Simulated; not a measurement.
# Th4Zn2, a composed functional: a self-consistent calculation at fixed positions

Program: an electronic-structure code (development build), plane waves with its own PAW datasets. The cell is a crystal's, with a point defect. It was generated, and needn't be a real material.

## Input

Lengths are in Å, energies in eV and positions fractional. Keys for the starting density, mixing and convergence are left out.

```yaml
crystal:
  lattice:
    - [-0.020597, 0.000391, 5.668754]
    - [3.755322, -3.714661, 2.820255]
    - [3.920999, 3.859741, -2.847973]
  atoms:
    - { symbol: Th, position: [0.246812, 0.003225, 0.999583] }
    - { symbol: Zn, position: [0.750117, 0.984105, 0.002948] }
    - { symbol: Zn, position: [0.664083, 0.510086, 0.822607] }
    - { symbol: Th, position: [0.162893, 0.17955, 0.497074] }
    - { symbol: Th, position: [0.34564, 0.502112, 0.189242] }
    - { symbol: Th, position: [0.847694, 0.815438, 0.504745] }
kpoints:
  mp_grid: { grid: [4, 4, 4], shift: [0.5, 0.0, 0.0] }
magnetization:
  spin_polarized: false
scf:
  occupations: { method: methfessel_paxton, width: 0.28 }
  lower_state_search: "off"
hamiltonian:
  pseudopotentials: { kind: paw }
  xc: { exchange: rpbe, correlation: none }
basis:
  ecutwfc: 420
```

## Result

- Free energy: -58962.5094 eV per cell, -9827.0849 eV per atom (its zero depends on the PAW datasets)
- Energy extrapolated to zero smearing: -58962.5099 eV per cell
- Valence electrons: 72
- k-points at the start of the run: 32
- Spin: not polarised

Electrons near each atom are the smooth valence density's integral over a sphere (radii in Å: Th 1.40, Zn 1.40). The spheres may overlap, only waves up to 11 Å⁻¹ are summed, and the values aren't ionic charges.

| Atom | Electrons |
|---|---|
| Th 1 | 8.90 |
| Zn 2 | 11.50 |
| Zn 3 | 11.09 |
| Th 4 | 8.68 |
| Th 5 | 8.62 |
| Th 6 | 8.67 |

Long-wave Fourier components of the smooth valence density, as the integral over the cell of the density times exp(-iG·r), in electrons:

| h k l | d, Å | Re | Im |
|---|---|---|---|
| 0 0 1 | 5.494 | 10.2 | 1.76 |
| 0 1 0 | 5.289 | 6.79 | 1.77 |
| 1 0 -1 | 4.575 | 1.92 | 5.74 |
| 1 1 0 | 4.543 | 0.15 | -0.17 |
| 1 0 0 | 4.538 | -1.33 | 5.58 |
| 1 1 -1 | 4.537 | -3.24 | 0.59 |
| 0 1 1 | 3.836 | 3.46 | -2.31 |
| 0 1 -1 | 3.785 | 4.84 | 4.48 |
| 1 0 -2 | 2.971 | 15.5 | 4.42 |
| 1 1 1 | 2.954 | 14.9 | 4.11 |
| 1 1 -2 | 2.949 | -17.1 | 5.63 |
| 1 0 1 | 2.941 | -15.7 | 5.01 |
| 1 -1 -1 | 2.905 | -12.1 | 0.63 |
| 1 2 0 | 2.889 | -13.9 | 9.58 |

This state isn't known to be the ground state.
